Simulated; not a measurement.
# Y2Cl2O4H4, r2SCAN: a self-consistent calculation at fixed positions

Program: an electronic-structure code (development build), plane waves with its own PAW datasets. The cell is a known structure type with other elements put in, then strained and with its atoms displaced. It was generated, and needn't be a real material.

## Input

Lengths are in Å, energies in eV and positions fractional. Keys for the starting density, mixing and convergence are left out.

```yaml
crystal:
  lattice:
    - [6.255226, 0.000698, -0.024144]
    - [0.000396, 3.476394, 0.002539]
    - [-1.730517, 0.004385, 6.495511]
  atoms:
    - { symbol: "Y", position: [0.26941, 0.260331, 0.107502] }
    - { symbol: "Y", position: [0.72781, 0.736813, 0.877023] }
    - { symbol: Cl, position: [0.240369, 0.746115, 0.42843] }
    - { symbol: Cl, position: [0.773297, 0.252438, 0.583056] }
    - { symbol: O, position: [0.097621, 0.786101, 0.895045] }
    - { symbol: O, position: [0.907099, 0.227579, 0.098209] }
    - { symbol: H, position: [0.135683, 0.770308, 0.751885] }
    - { symbol: H, position: [0.871085, 0.228357, 0.243647] }
    - { symbol: O, position: [0.544076, 0.766185, 0.155262] }
    - { symbol: O, position: [0.449473, 0.232964, 0.834774] }
    - { symbol: H, position: [0.653987, 0.73638, 0.285153] }
    - { symbol: H, position: [0.363218, 0.267836, 0.703594] }
kpoints:
  mp_grid: { grid: [3, 5, 3], shift: [0.5, 0.5, 0.5] }
magnetization:
  spin_polarized: false
scf:
  occupations: { method: fermi_dirac }
  lower_state_search: "off"
hamiltonian:
  pseudopotentials: { kind: paw }
  xc: r2scan
basis:
  ecutwfc: 500
```

## Result

- Free energy: -12241.0997 eV per cell, -1020.0916 eV per atom (its zero depends on the PAW datasets)
- Energy extrapolated to zero smearing: -12241.0997 eV per cell
- Valence electrons: 64
- k-points at the start of the run: 23
- Spin: not polarised

Electrons near each atom are the smooth valence density's integral over a sphere (radii in Å: Y 1.40, Cl 1.28, O 0.95, H 0.66). The spheres may overlap, only waves up to 11 Å⁻¹ are summed, and the values aren't ionic charges.

| Atom | Electrons |
|---|---|
| Y 1 | 8.87 |
| Y 2 | 8.84 |
| Cl 3 | 6.28 |
| Cl 4 | 6.31 |
| O 5 | 5.87 |
| O 6 | 5.86 |
| H 7 | 0.85 |
| H 8 | 0.83 |
| O 9 | 5.90 |
| O 10 | 5.96 |
| H 11 | 1.06 |
| H 12 | 1.21 |

Long-wave Fourier components of the smooth valence density, as its integral over the cell times exp(-iG·r), in electrons:

| h k l | d, Å | Re | Im |
|---|---|---|---|
| 0 0 1 | 6.489 | 17.5 | 1.42 |
| 1 0 0 | 6.038 | -2.45 | -0.42 |
| 1 0 -1 | 5.140 | 6.37 | -0.29 |
| 1 0 1 | 3.937 | -5.78 | -0.25 |
| 0 1 0 | 3.476 | 1.80 | -0.09 |
| 0 0 2 | 3.244 | 2.50 | -0.41 |
| 1 0 -2 | 3.231 | 3.54 | -1.12 |
| 0 1 1 | 3.066 | 0.24 | -0.18 |
| 0 1 -1 | 3.062 | 2.62 | -0.59 |
| 2 0 -1 | 3.060 | 3.53 | 0.08 |
| 2 0 0 | 3.019 | -6.48 | 0.64 |
| 1 1 0 | 3.014 | -0.29 | -0.86 |
| 1 -1 0 | 3.012 | 1.69 | 0.23 |
| 1 -1 -1 | 2.881 | -1.69 | -0.34 |

This state isn't known to be the ground state.
